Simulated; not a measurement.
# O12Ti4Hg4, PBE +U: a self-consistent calculation at fixed positions

Program: an electronic-structure code (development build), plane waves with its own PAW datasets. The cell matches entry 1528887 of the Crystallography Open Database, at 0.963 times its volume per atom.

## Input

Lengths are in Å, energies in eV and positions fractional. Keys for the starting density, mixing and convergence are left out.

```yaml
crystal:
  lattice:
    - [2.65555265, -1.53319022, 8.95636372]
    - [-2.65555265, 1.53318034, 4.47818186]
    - [2.65555265, 4.5995509, 0.0]
  atoms:
    - { symbol: O, position: [0.4575, 0.835, 0.2075] }
    - { symbol: O, position: [0.9575, 0.835, 0.7075] }
    - { symbol: O, position: [0.0425, 0.665, 0.2075] }
    - { symbol: O, position: [0.5425, 0.665, 0.7075] }
    - { symbol: O, position: [0.25, 0.25, 0.585] }
    - { symbol: O, position: [0.75, 0.25, 0.085] }
    - { symbol: O, position: [0.4575, 0.335, 0.2925] }
    - { symbol: O, position: [0.9575, 0.335, 0.7925] }
    - { symbol: O, position: [0.0425, 0.165, 0.2925] }
    - { symbol: O, position: [0.5425, 0.165, 0.7925] }
    - { symbol: O, position: [0.25, 0.75, 0.915] }
    - { symbol: O, position: [0.75, 0.75, 0.415] }
    - { symbol: Ti, position: [0.0, 0.0, 0.0] }
    - { symbol: Ti, position: [0.5, 0.0, 0.5] }
    - { symbol: Ti, position: [0.0, 0.5, 0.5] }
    - { symbol: Ti, position: [0.5, 0.5, 0.0] }
    - { symbol: Hg, position: [0.25, 0.25, 0.0] }
    - { symbol: Hg, position: [0.75, 0.25, 0.5] }
    - { symbol: Hg, position: [0.25, 0.75, 0.5] }
    - { symbol: Hg, position: [0.75, 0.75, 0.0] }
kpoints:
  mp_grid: { grid: [3, 4, 4], shift: [0.5, 0.0, 0.5] }
magnetization:
  spin_polarized: true
scf:
  occupations: { method: fermi_dirac }
hamiltonian:
  pseudopotentials: { kind: paw }
  xc: pbe
  hubbard:
    projectors: all-electron-ortho-atomic
    sites:
      - { species: Ti, l: d, u_eff: 2.75 }
      - { species: O, l: p, u_eff: 1.36 }
basis:
  ecutwfc: 420
```

## Result

- Free energy: -72052.1258 eV per cell, -3602.6063 eV per atom (its zero depends on the PAW datasets)
- Energy extrapolated to zero smearing: -72052.1258 eV per cell
- Valence electrons: 200
- k-points at the start of the run: 14
- Spin: collinear, with every site's spin moment under 0.01 μB

Electrons near each atom are the smooth valence density's integral over a sphere (radii in Å: O 0.95, Ti 1.40, Hg 1.40). The spheres may overlap, only waves up to 11 Å⁻¹ are summed, and the values aren't ionic charges.

| Atom | Electrons |
|---|---|
| O 1 | 5.76 |
| O 2 | 5.76 |
| O 3 | 5.76 |
| O 4 | 5.76 |
| O 5 | 5.76 |
| O 6 | 5.76 |
| O 7 | 5.76 |
| O 8 | 5.76 |
| O 9 | 5.76 |
| O 10 | 5.76 |
| O 11 | 5.76 |
| O 12 | 5.76 |
| Ti 13 | 11.94 |
| Ti 14 | 11.94 |
| Ti 15 | 11.94 |
| Ti 16 | 11.94 |
| Hg 17 | 18.55 |
| Hg 18 | 18.55 |
| Hg 19 | 18.55 |
| Hg 20 | 18.55 |

Long-wave Fourier components of the smooth valence density, as its integral over the cell times exp(-iG·r), in electrons:

| h k l | d, Å | Re | Im |
|---|---|---|---|
| 2 0 0 | 3.795 | -10.7 | 0.00 |
| 1 1 -1 | 3.795 | -10.7 | 0.00 |
| 1 1 1 | 3.795 | -10.7 | 0.00 |
| 3 1 1 | 2.712 | 59.5 | 0.00 |
| 3 1 -1 | 2.712 | 59.5 | 0.00 |
| 2 2 0 | 2.712 | 59.5 | 0.00 |
| 1 -1 -1 | 2.656 | 50.0 | 0.00 |
| 1 -1 1 | 2.656 | 50.0 | 0.00 |
| 0 0 2 | 2.656 | 50.0 | 0.00 |
| 3 0 1 | 2.284 | -27.2 | 0.00 |
| 3 0 -1 | 2.284 | 27.2 | 0.00 |
| 2 1 -2 | 2.284 | -27.2 | 0.00 |
| 2 1 2 | 2.284 | 27.2 | 0.00 |
| 1 2 1 | 2.284 | -27.2 | 0.00 |

This state isn't known to be the ground state.
